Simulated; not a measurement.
# F6Cs2Au, a composed functional: a self-consistent calculation at fixed positions

Program: an electronic-structure code (development build), plane waves with its own PAW datasets. The cell is a known structure type with other elements put in, then strained and with its atoms displaced. It was generated, and needn't be a real material.

## Input

Lengths are in Å, energies in eV and positions fractional. Keys for the starting density, mixing and convergence are left out.

```yaml
crystal:
  lattice:
    - [-3.031219, 3.197399, 4.353964]
    - [3.086598, -3.208469, 4.400983]
    - [3.049138, 3.226388, -4.361798]
  atoms:
    - { symbol: F, position: [0.17608, 0.207236, 0.994897] }
    - { symbol: F, position: [0.776648, 0.796671, 0.988426] }
    - { symbol: F, position: [0.177097, 0.176493, 0.38169] }
    - { symbol: F, position: [0.175999, 0.792203, 0.977359] }
    - { symbol: F, position: [0.811616, 0.80381, 0.619061] }
    - { symbol: F, position: [0.783102, 0.183519, 0.974103] }
    - { symbol: Cs, position: [0.7387, 0.247324, 0.492714] }
    - { symbol: Cs, position: [0.252692, 0.777521, 0.52068] }
    - { symbol: Au, position: [0.000502, 0.989913, 0.004205] }
kpoints:
  mp_grid: { grid: [4, 4, 4], shift: [0.0, 0.0, 0.5] }
magnetization:
  spin_polarized: false
scf:
  occupations: { method: fermi_dirac }
  lower_state_search: "off"
hamiltonian:
  pseudopotentials: { kind: paw }
  xc: { exchange: { slater: 0.43, b88: 0.57 }, correlation: pbesol }
basis:
  ecutwfc: 420
```

## Result

- Free energy: -29013.4846 eV per cell, -3223.7205 eV per atom (its zero depends on the PAW datasets)
- Energy extrapolated to zero smearing: -29013.4185 eV per cell
- Valence electrons: 79
- k-points at the start of the run: 32
- Spin: not polarised

Electrons near each atom are the smooth valence density's integral over a sphere (radii in Å: F 0.96, Cs 1.40, Au 1.40). The spheres may overlap, only waves up to 11 Å⁻¹ are summed, and the values aren't ionic charges.

| Atom | Electrons |
|---|---|
| F 1 | 6.86 |
| F 2 | 6.87 |
| F 3 | 6.96 |
| F 4 | 7.03 |
| F 5 | 6.91 |
| F 6 | 6.80 |
| Cs 7 | 6.69 |
| Cs 8 | 6.69 |
| Au 9 | 21.66 |

Long-wave Fourier components of the smooth valence density, as its integral over the cell times exp(-iG·r), in electrons:

| h k l | d, Å | Re | Im |
|---|---|---|---|
| 0 1 -1 | 5.185 | 27.8 | 1.04 |
| 1 0 0 | 5.173 | 28.5 | 1.33 |
| 0 1 0 | 5.055 | 29.4 | 1.45 |
| 1 0 -1 | 4.995 | 27.5 | 0.82 |
| 0 0 1 | 4.449 | 20.1 | 2.67 |
| 1 -1 0 | 4.424 | 19.4 | -0.85 |
| 1 1 -1 | 4.377 | 18.9 | 2.38 |
| 1 -1 1 | 3.212 | 13.1 | 0.16 |
| 1 1 0 | 3.132 | 12.4 | 0.66 |
| 0 2 -1 | 3.129 | 11.0 | 3.18 |
| 1 1 -2 | 3.109 | 11.5 | -0.75 |
| 2 0 -1 | 3.095 | 11.8 | -1.39 |
| 1 -1 -1 | 3.068 | 12.0 | 2.73 |
| 1 0 1 | 2.715 | 7.70 | 0.88 |

This state isn't known to be the ground state.
